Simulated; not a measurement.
# Ni5La, a composed functional: a self-consistent calculation at fixed positions

Program: an electronic-structure code (development build), plane waves with its own PAW datasets. The cell is a known structure type with other elements put in, at an estimated volume. It was generated, and needn't be a real material.

## Input

Lengths are in Å, energies in eV and positions fractional. Keys for the starting density, mixing and convergence are left out.

```yaml
crystal:
  lattice:
    - [4.96204, 0.0, 0.0]
    - [-2.48102, 4.297256, 0.0]
    - [0.0, 0.0, 4.003577]
  atoms:
    - { symbol: Ni, position: [0.3333, 0.6667, 0.0] }
    - { symbol: Ni, position: [0.6666, 0.3333, 0.0] }
    - { symbol: La, position: [0.0, 0.0, 0.0] }
    - { symbol: Ni, position: [0.5, 0.0, 0.5] }
    - { symbol: Ni, position: [0.5, 0.5, 0.5] }
    - { symbol: Ni, position: [0.0, 0.5, 0.5] }
kpoints:
  mp_grid: { grid: [3, 3, 3], shift: [0, 0, 0] }
magnetization:
  spin_polarized: false
scf:
  occupations: { method: fermi_dirac }
hamiltonian:
  pseudopotentials: { kind: paw }
  xc: { exchange: pbe, correlation: pbe, exx: { coeff: 0.116 } }
basis:
  ecutwfc: 420
```

## Result

The hybrid ran on the mesh above. Its free energy and density were then corrected to a 4×4×5 mesh, by adding the change that a PBE run showed between the two meshes.

- Free energy: -35446.9184 eV per cell, -5907.8197 eV per atom (its zero depends on the PAW datasets)
- Valence electrons: 101
- k-points at the start of the run: 8
- Spin: not polarised

Electrons near each atom are the smooth valence density's integral over a sphere (radii in Å: Ni 1.38, La 1.40). The spheres may overlap, only waves up to 11 Å⁻¹ are summed, and the values aren't ionic charges.

| Atom | Electrons |
|---|---|
| Ni 1 | 17.88 |
| Ni 2 | 17.88 |
| La 3 | 8.30 |
| Ni 4 | 17.85 |
| Ni 5 | 17.85 |
| Ni 6 | 17.85 |

Long-wave Fourier components of the smooth valence density, as its integral over the cell times exp(-iG·r), in electrons:

| h k l | d, Å | Re | Im |
|---|---|---|---|
| 0 1 0 | 4.297 | -24.8 | 0.00 |
| 1 0 0 | 4.297 | -24.8 | 0.00 |
| 1 -1 0 | 4.297 | -24.8 | 0.00 |
| 0 0 1 | 4.004 | -9.20 | 0.00 |
| 0 1 1 | 2.929 | 3.84 | 0.00 |
| 0 1 -1 | 2.929 | 3.84 | 0.00 |
| 1 0 1 | 2.929 | 3.83 | 0.00 |
| 1 0 -1 | 2.929 | 3.83 | 0.00 |
| 1 -1 1 | 2.929 | 3.83 | 0.00 |
| 1 -1 -1 | 2.929 | 3.83 | 0.00 |
| 1 1 0 | 2.481 | 14.9 | 0.01 |
| 1 -2 0 | 2.481 | 14.9 | 0.01 |
| 2 -1 0 | 2.481 | 14.9 | 0.02 |
| 0 2 0 | 2.149 | 23.9 | 0.00 |

This state isn't known to be the ground state.
